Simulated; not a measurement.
# Cu4Ag4S4, r2SCAN: a self-consistent calculation at fixed positions

Program: an electronic-structure code (development build), plane waves with its own PAW datasets. The cell matches entry 9011276 of the Crystallography Open Database, at 0.978 times its volume per atom.

## Input

Lengths are in Å, energies in eV and positions fractional. Keys for the starting density, mixing and convergence are left out.

```yaml
crystal:
  lattice:
    - [4.01671731, 0.0, 0.0]
    - [0.0, 6.54267371, 0.0]
    - [0.0, 0.0, 7.87066179]
  atoms:
    - { symbol: Cu, position: [0.0, 0.5674, 0.7297] }
    - { symbol: Cu, position: [0.0, 0.4326, 0.2297] }
    - { symbol: Cu, position: [0.5, 0.0663, 0.7424] }
    - { symbol: Cu, position: [0.5, 0.9337, 0.2424] }
    - { symbol: Ag, position: [0.0, 0.944, 0.5] }
    - { symbol: Ag, position: [0.0, 0.056, 0.0] }
    - { symbol: Ag, position: [0.5, 0.4402, 0.9728] }
    - { symbol: Ag, position: [0.5, 0.5598, 0.4728] }
    - { symbol: S, position: [0.0, 0.2161, 0.7215] }
    - { symbol: S, position: [0.0, 0.7839, 0.2215] }
    - { symbol: S, position: [0.5, 0.7133, 0.7594] }
    - { symbol: S, position: [0.5, 0.2867, 0.2594] }
kpoints:
  mp_grid: { grid: [5, 3, 3], shift: [0.0, 0.5, 0.0] }
magnetization:
  spin_polarized: false
scf:
  occupations: { method: fermi_dirac }
  lower_state_search: "off"
hamiltonian:
  pseudopotentials: { kind: paw }
  xc: r2scan
basis:
  ecutwfc: 500
```

## Result

- Free energy: -60566.0330 eV per cell, -5047.1694 eV per atom (its zero depends on the PAW datasets)
- Energy extrapolated to zero smearing: -60566.0320 eV per cell
- Valence electrons: 176
- k-points at the start of the run: 12
- Spin: not polarised

Electrons near each atom are the smooth valence density's integral over a sphere (radii in Å: Cu 1.40, Ag 1.40, S 1.32). The spheres may overlap, only waves up to 11 Å⁻¹ are summed, and the values aren't ionic charges.

| Atom | Electrons |
|---|---|
| Cu 1 | 18.78 |
| Cu 2 | 18.78 |
| Cu 3 | 18.77 |
| Cu 4 | 18.77 |
| Ag 5 | 18.06 |
| Ag 6 | 18.06 |
| Ag 7 | 18.05 |
| Ag 8 | 18.05 |
| S 9 | 5.56 |
| S 10 | 5.56 |
| S 11 | 5.56 |
| S 12 | 5.56 |

Long-wave Fourier components of the smooth valence density, as the integral over the cell of the density times exp(-iG·r), in electrons:

| h k l | d, Å | Re | Im |
|---|---|---|---|
| 0 1 0 | 6.543 | 0.21 | 0.00 |
| 0 1 1 | 5.031 | 1.80 | -21.9 |
| 0 1 -1 | 5.031 | -1.80 | -21.9 |
| 0 0 2 | 3.935 | -20.2 | -3.03 |
| 1 1 0 | 3.423 | -1.93 | 0.00 |
| 1 -1 0 | 3.423 | -1.93 | 0.00 |
| 0 1 2 | 3.372 | 1.00 | -4.68 |
| 0 1 -2 | 3.372 | 1.00 | 4.68 |
| 0 2 0 | 3.271 | 69.5 | 0.00 |
| 1 1 1 | 3.139 | -14.9 | -1.04 |
| 1 1 -1 | 3.139 | 14.9 | -1.04 |
| 1 -1 1 | 3.139 | 14.9 | 1.04 |
| 1 -1 -1 | 3.139 | -14.9 | 1.04 |
| 0 2 1 | 3.021 | 44.9 | 4.71 |

This state isn't known to be the ground state.
